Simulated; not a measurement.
# Na2C2, a composed functional: a self-consistent calculation at fixed positions

Program: an electronic-structure code (development build), plane waves with its own PAW datasets. The cell matches entry 1531708 of the Crystallography Open Database, at 0.962 times its volume per atom.

## Input

Lengths are in Å, energies in eV and positions fractional. Keys for the starting density, mixing and convergence are left out.

```yaml
crystal:
  lattice:
    - [-2.06807294, 3.15974375, 2.65892977]
    - [2.06807294, -3.15974375, 2.65892977]
    - [2.06807294, 3.15974375, -2.65892977]
  atoms:
    - { symbol: Na, position: [0.2446, 0.0, 0.2446] }
    - { symbol: Na, position: [0.7554, 0.0, 0.7554] }
    - { symbol: C, position: [0.3886, 0.3886, 0.0] }
    - { symbol: C, position: [0.6114, 0.6114, 0.0] }
kpoints:
  mp_grid: { grid: [5, 6, 5], shift: [0.0, 0.5, 0.5] }
magnetization:
  spin_polarized: false
scf:
  occupations: { method: fermi_dirac, width: 0.0689 }
  lower_state_search: "off"
hamiltonian:
  pseudopotentials: { kind: paw }
  xc: { exchange: { pbe: 0.49, slater: 0.51 }, correlation: pbe }
basis:
  ecutwfc: 420
```

## Result

- Free energy: -3427.5444 eV per cell, -856.8861 eV per atom (its zero depends on the PAW datasets)
- Energy extrapolated to zero smearing: -3427.5444 eV per cell
- Valence electrons: 26
- k-points at the start of the run: 75
- Spin: not polarised

Electrons near each atom are the smooth valence density's integral over a sphere (radii in Å: Na 1.40, C 1.06). The spheres may overlap, only waves up to 11 Å⁻¹ are summed, and the values aren't ionic charges.

| Atom | Electrons |
|---|---|
| Na 1 | 8.33 |
| Na 2 | 8.33 |
| C 3 | 4.36 |
| C 4 | 4.36 |

Long-wave Fourier components of the smooth valence density, as its integral over the cell times exp(-iG·r), in electrons:

| h k l | d, Å | Re | Im |
|---|---|---|---|
| 0 1 -1 | 4.069 | -4.17 | 0.00 |
| 1 0 0 | 4.069 | -4.17 | 0.00 |
| 0 0 1 | 3.461 | 6.09 | 0.00 |
| 1 -1 0 | 3.461 | 6.09 | 0.00 |
| 0 1 0 | 3.265 | 9.87 | 0.00 |
| 1 0 -1 | 3.265 | 9.87 | 0.00 |
| 1 -1 1 | 3.160 | -8.43 | 0.00 |
| 1 1 -1 | 2.659 | 13.3 | 0.00 |
| 1 -2 1 | 2.271 | -14.0 | 0.00 |
| 0 1 -2 | 2.271 | -14.0 | 0.00 |
| 1 0 1 | 2.271 | -14.0 | 0.00 |
| 2 -1 0 | 2.271 | -14.0 | 0.00 |
| 0 2 -1 | 2.108 | 0.85 | 0.00 |
| 1 1 0 | 2.108 | 0.85 | 0.00 |

This state isn't known to be the ground state.
